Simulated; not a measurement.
# Eu2Te2Al2, PBE +U: a self-consistent calculation at fixed positions

Program: an electronic-structure code (development build), plane waves with its own PAW datasets. The cell is a known structure type with other elements put in, at an estimated volume. It was generated, and needn't be a real material.

## Input

Lengths are in Å, energies in eV and positions fractional. Keys for the starting density, mixing and convergence are left out.

```yaml
crystal:
  lattice:
    - [4.8366765, 0.0, 0.0]
    - [0.0, 4.8366765, 0.0]
    - [0.0, 0.0, 8.62680096]
  atoms:
    - { symbol: Eu, position: [0.25, 0.25, 0.618] }
    - { symbol: Eu, position: [0.75, 0.75, 0.382] }
    - { symbol: Te, position: [0.25, 0.25, 0.217] }
    - { symbol: Te, position: [0.75, 0.75, 0.783] }
    - { symbol: Al, position: [0.75, 0.25, 0.0] }
    - { symbol: Al, position: [0.25, 0.75, 0.0] }
kpoints:
  mp_grid: { grid: [4, 4, 2], shift: [0.0, 0.0, 0.0] }
magnetization:
  spin_polarized: true
scf:
  occupations: { method: gaussian, width: 0.1529 }
hamiltonian:
  pseudopotentials: { kind: paw }
  xc: pbe
  hubbard: { projectors: atomic, sites: [{ species: Eu, l: f, u_eff: 2.96 }] }
basis:
  ecutwfc: 420
```

## Result

- Free energy: -32569.1661 eV per cell, -5428.1944 eV per atom (its zero depends on the PAW datasets)
- Energy extrapolated to zero smearing: -32569.1400 eV per cell
- Valence electrons: 72
- k-points at the start of the run: 12
- Spin: collinear
- Total spin moment of the cell: about 14.7 μB

Electrons near each atom are the smooth valence density's integral over a sphere (radii in Å: Eu 1.40, Te 1.40, Al 1.40). The spheres may overlap, only waves up to 11 Å⁻¹ are summed, and the values aren't ionic charges. The spin moments are the program's own, from other spheres that don't overlap.

| Atom | Electrons | Spin moment, μB |
|---|---|---|
| Eu 1 | 14.77 | 7.04 |
| Eu 2 | 14.77 | 7.04 |
| Te 3 | 14.07 | -0.06 |
| Te 4 | 14.07 | -0.06 |
| Al 5 | 1.74 | 0.00 |
| Al 6 | 1.74 | 0.00 |

Long-wave Fourier components of the smooth valence density, as its integral over the cell times exp(-iG·r), in electrons:

| h k l | d, Å | Re | Im |
|---|---|---|---|
| 0 0 1 | 8.627 | -11.9 | 0.00 |
| 0 0 2 | 4.313 | -17.2 | 0.00 |
| 0 1 1 | 4.219 | -6.78 | 0.00 |
| 0 1 -1 | 4.219 | 6.78 | 0.00 |
| 1 0 1 | 4.219 | -6.78 | 0.00 |
| 1 0 -1 | 4.219 | 6.78 | 0.00 |
| 1 1 0 | 3.420 | -40.9 | 0.00 |
| 1 -1 0 | 3.420 | 40.9 | 0.00 |
| 0 1 2 | 3.219 | -28.5 | 0.00 |
| 0 1 -2 | 3.219 | 28.5 | 0.00 |
| 1 0 2 | 3.219 | -28.5 | 0.00 |
| 1 0 -2 | 3.219 | 28.5 | 0.00 |
| 1 1 1 | 3.179 | 12.2 | 0.00 |
| 1 1 -1 | 3.179 | 12.2 | 0.00 |

This state isn't known to be the ground state.
